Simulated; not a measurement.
# Er10Ni6, LDA: a self-consistent calculation at fixed positions

Program: an electronic-structure code (development build), plane waves with its own PAW datasets. The cell is a known structure type with other elements put in, then strained and with its atoms displaced. It was generated, and needn't be a real material.

## Input

Lengths are in Å, energies in eV and positions fractional. Keys for the starting density, mixing and convergence are left out.

```yaml
crystal:
  lattice:
    - [7.931578, -0.005708, -0.012166]
    - [-3.970732, 6.865214, 0.040534]
    - [-0.009491, 0.031031, 6.256874]
  atoms:
    - { symbol: Er, position: [0.227179, 0.015291, 0.232144] }
    - { symbol: Er, position: [0.238391, 0.235548, 0.748879] }
    - { symbol: Er, position: [0.002658, 0.261275, 0.249498] }
    - { symbol: Er, position: [0.74997, 0.998607, 0.778317] }
    - { symbol: Er, position: [0.771621, 0.741223, 0.259755] }
    - { symbol: Er, position: [0.974135, 0.760233, 0.784502] }
    - { symbol: Ni, position: [0.610822, 0.014667, 0.248177] }
    - { symbol: Ni, position: [0.592237, 0.591583, 0.782838] }
    - { symbol: Ni, position: [0.008724, 0.606752, 0.267833] }
    - { symbol: Ni, position: [0.448979, 0.999515, 0.72994] }
    - { symbol: Ni, position: [0.370066, 0.378342, 0.229082] }
    - { symbol: Ni, position: [0.976593, 0.391828, 0.757231] }
    - { symbol: Er, position: [0.332178, 0.665764, 0.999858] }
    - { symbol: Er, position: [0.65011, 0.34342, 0.509238] }
    - { symbol: Er, position: [0.691026, 0.35289, 0.978045] }
    - { symbol: Er, position: [0.326086, 0.640842, 0.499316] }
kpoints:
  mp_grid: { grid: [3, 3, 3], shift: [0.0, 0.0, 0.0] }
magnetization:
  spin_polarized: false
scf:
  occupations: { method: fermi_dirac, width: 0.0726 }
  lower_state_search: "off"
hamiltonian:
  pseudopotentials: { kind: paw }
  xc: lda
basis:
  ecutwfc: 420
```

## Result

- Free energy: -153260.5895 eV per cell, -9578.7868 eV per atom (its zero depends on the PAW datasets)
- Energy extrapolated to zero smearing: -153258.7953 eV per cell
- Valence electrons: 328
- k-points at the start of the run: 14
- Spin: not polarised

Electrons near each atom are the smooth valence density's integral over a sphere (radii in Å: Er 1.40, Ni 1.38). The spheres may overlap, only waves up to 11 Å⁻¹ are summed, and the values aren't ionic charges.

| Atom | Electrons |
|---|---|
| Er 1 | 20.15 |
| Er 2 | 20.07 |
| Er 3 | 20.18 |
| Er 4 | 20.21 |
| Er 5 | 20.13 |
| Er 6 | 20.13 |
| Ni 7 | 17.45 |
| Ni 8 | 17.71 |
| Ni 9 | 17.65 |
| Ni 10 | 17.62 |
| Ni 11 | 17.69 |
| Ni 12 | 17.64 |
| Er 13 | 20.14 |
| Er 14 | 20.17 |
| Er 15 | 20.28 |
| Er 16 | 20.13 |

Long-wave Fourier components of the smooth valence density, as its integral over the cell times exp(-iG·r), in electrons:

| h k l | d, Å | Re | Im |
|---|---|---|---|
| 1 -1 0 | 6.871 | -12.2 | 0.81 |
| 1 0 0 | 6.863 | -12.6 | 6.74 |
| 0 1 0 | 6.862 | -24.6 | -5.73 |
| 0 0 1 | 6.257 | 11.1 | 2.92 |
| 0 1 1 | 4.646 | 2.11 | 4.96 |
| 1 -1 -1 | 4.644 | 5.36 | 4.02 |
| 1 0 1 | 4.629 | -10.1 | -6.45 |
| 1 0 -1 | 4.618 | 18.2 | 15.4 |
| 1 -1 1 | 4.609 | 0.79 | -2.67 |
| 0 1 -1 | 4.601 | 1.50 | 2.56 |
| 2 -1 0 | 3.966 | 13.1 | -16.7 |
| 1 -2 0 | 3.965 | -5.50 | -0.02 |
| 1 1 0 | 3.960 | -10.4 | 4.59 |
| 2 -2 0 | 3.436 | -9.28 | -25.4 |

This state isn't known to be the ground state.
